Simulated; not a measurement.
# YGe2Sc2, PBE with spin-orbit coupling: a self-consistent calculation at fixed positions

Program: an electronic-structure code (development build), plane waves with its own PAW datasets. The cell is a known structure type with other elements put in, at an estimated volume. It was generated, and needn't be a real material.

## Input

Lengths are in Å, energies in eV and positions fractional. Keys for the starting density, mixing and convergence are left out.

```yaml
crystal:
  lattice:
    - [4.356634, 0.0, 0.0]
    - [-2.178317, 3.772959, 0.0]
    - [0.0, 0.0, 6.940569]
  atoms:
    - { symbol: "Y", position: [0.0, 0.0, 0.0] }
    - { symbol: Ge, position: [0.3333, 0.6667, 0.2573] }
    - { symbol: Ge, position: [0.6667, 0.3333, 0.7427] }
    - { symbol: Sc, position: [0.3333, 0.6667, 0.642] }
    - { symbol: Sc, position: [0.6667, 0.3333, 0.358] }
kpoints:
  mp_grid: { grid: [5, 5, 3], shift: [0.0, 0.0, 0.5] }
magnetization:
  noncollinear: true
  spin_orbit: true
scf:
  occupations: { method: fermi_dirac }
hamiltonian:
  pseudopotentials: { kind: paw_fr }
  xc: pbe
basis:
  ecutwfc: 420
```

## Result

- Free energy: -16714.3306 eV per cell, -3342.8661 eV per atom (its zero depends on the PAW datasets)
- Energy extrapolated to zero smearing: -16714.2708 eV per cell
- Valence electrons: 61
- k-points at the start of the run: 24
- Spin: spinor wavefunctions, with every site's spin moment under 0.01 μB

Electrons near each atom are the smooth valence density's integral over a sphere (radii in Å: Y 1.40, Ge 1.40, Sc 1.40). The spheres may overlap, only waves up to 11 Å⁻¹ are summed, and the values aren't ionic charges.

| Atom | Electrons |
|---|---|
| Y 1 | 8.79 |
| Ge 2 | 13.30 |
| Ge 3 | 13.30 |
| Sc 4 | 9.67 |
| Sc 5 | 9.67 |

Long-wave Fourier components of the smooth valence density, as its integral over the cell times exp(-iG·r), in electrons:

| h k l | d, Å | Re | Im |
|---|---|---|---|
| 0 0 1 | 6.941 | -4.08 | 0.00 |
| 0 1 0 | 3.773 | -11.9 | 0.00 |
| 1 0 0 | 3.773 | -11.9 | 0.00 |
| 1 -1 0 | 3.773 | -11.9 | 0.00 |
| 0 0 2 | 3.470 | -18.0 | 0.00 |
| 0 1 1 | 3.315 | 19.2 | 0.00 |
| 0 1 -1 | 3.315 | 1.88 | 0.00 |
| 1 0 1 | 3.315 | 1.88 | 0.00 |
| 1 0 -1 | 3.315 | 19.2 | 0.00 |
| 1 -1 1 | 3.315 | 19.2 | 0.00 |
| 1 -1 -1 | 3.315 | 1.89 | 0.00 |
| 0 1 2 | 2.554 | 21.9 | 0.00 |
| 0 1 -2 | 2.554 | 6.33 | 0.00 |
| 1 0 2 | 2.554 | 6.33 | 0.00 |

This state isn't known to be the ground state.
